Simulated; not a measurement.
# Ba2Si4, HSE06: a self-consistent calculation at fixed positions

Program: an electronic-structure code (development build), plane waves with its own PAW datasets. The cell is a known structure type with other elements put in, at an estimated volume. It was generated, and needn't be a real material.

## Input

Lengths are in Å, energies in eV and positions fractional. Keys for the starting density, mixing and convergence are left out.

```yaml
crystal:
  lattice:
    - [0.0, 4.698028, 0.0]
    - [4.698028, 0.0, 0.0]
    - [2.349014, 2.349014, -7.277251]
  atoms:
    - { symbol: Ba, position: [0.0, 0.0, 0.0] }
    - { symbol: Ba, position: [0.75, 0.25, 0.5] }
    - { symbol: Si, position: [0.415, 0.415, 0.17] }
    - { symbol: Si, position: [0.165, 0.665, 0.67] }
    - { symbol: Si, position: [0.335, 0.835, 0.33] }
    - { symbol: Si, position: [0.585, 0.585, 0.83] }
kpoints:
  mp_grid: { grid: [2, 2, 2], shift: [0, 0, 0] }
magnetization:
  spin_polarized: false
scf:
  occupations: { method: fermi_dirac, width: 0.0952 }
hamiltonian:
  pseudopotentials: { kind: paw }
  xc: hse06
basis:
  ecutwfc: 420
```

## Result

The hybrid ran on the mesh above. Its free energy and density were then corrected to a 4×4×3 mesh, by adding the change that a PBE run showed between the two meshes.

- Free energy: -14455.7198 eV per cell, -2409.2866 eV per atom (its zero depends on the PAW datasets)
- Valence electrons: 36
- k-points at the start of the run: 4
- Spin: not polarised

Electrons near each atom are the smooth valence density's integral over a sphere (radii in Å: Ba 1.40, Si 1.40). The spheres may overlap, only waves up to 11 Å⁻¹ are summed, and the values aren't ionic charges.

| Atom | Electrons |
|---|---|
| Ba 1 | 7.39 |
| Ba 2 | 7.39 |
| Si 3 | 3.16 |
| Si 4 | 3.16 |
| Si 5 | 3.16 |
| Si 6 | 3.16 |

Long-wave Fourier components of the smooth valence density, as the integral over the cell of the density times exp(-iG·r), in electrons:

| h k l | d, Å | Re | Im |
|---|---|---|---|
| 0 1 0 | 4.471 | 1.98 | -1.98 |
| 0 1 1 | 4.471 | 1.98 | 1.98 |
| 1 0 0 | 4.471 | 1.98 | 1.98 |
| 1 0 1 | 4.471 | 1.98 | -1.98 |
| 0 0 2 | 3.639 | 5.57 | 0.00 |
| 0 1 2 | 3.375 | 4.17 | -4.17 |
| 0 1 -1 | 3.375 | 4.17 | 4.17 |
| 1 0 2 | 3.375 | 4.17 | 4.17 |
| 1 0 -1 | 3.375 | 4.17 | -4.17 |
| 1 1 0 | 3.022 | 8.92 | 0.00 |
| 1 1 2 | 3.022 | 8.92 | 0.00 |
| 1 -1 1 | 3.022 | 8.92 | 0.00 |
| 1 -1 -1 | 3.022 | 8.92 | 0.00 |
| 0 1 3 | 2.474 | 3.05 | 3.05 |

This state isn't known to be the ground state.
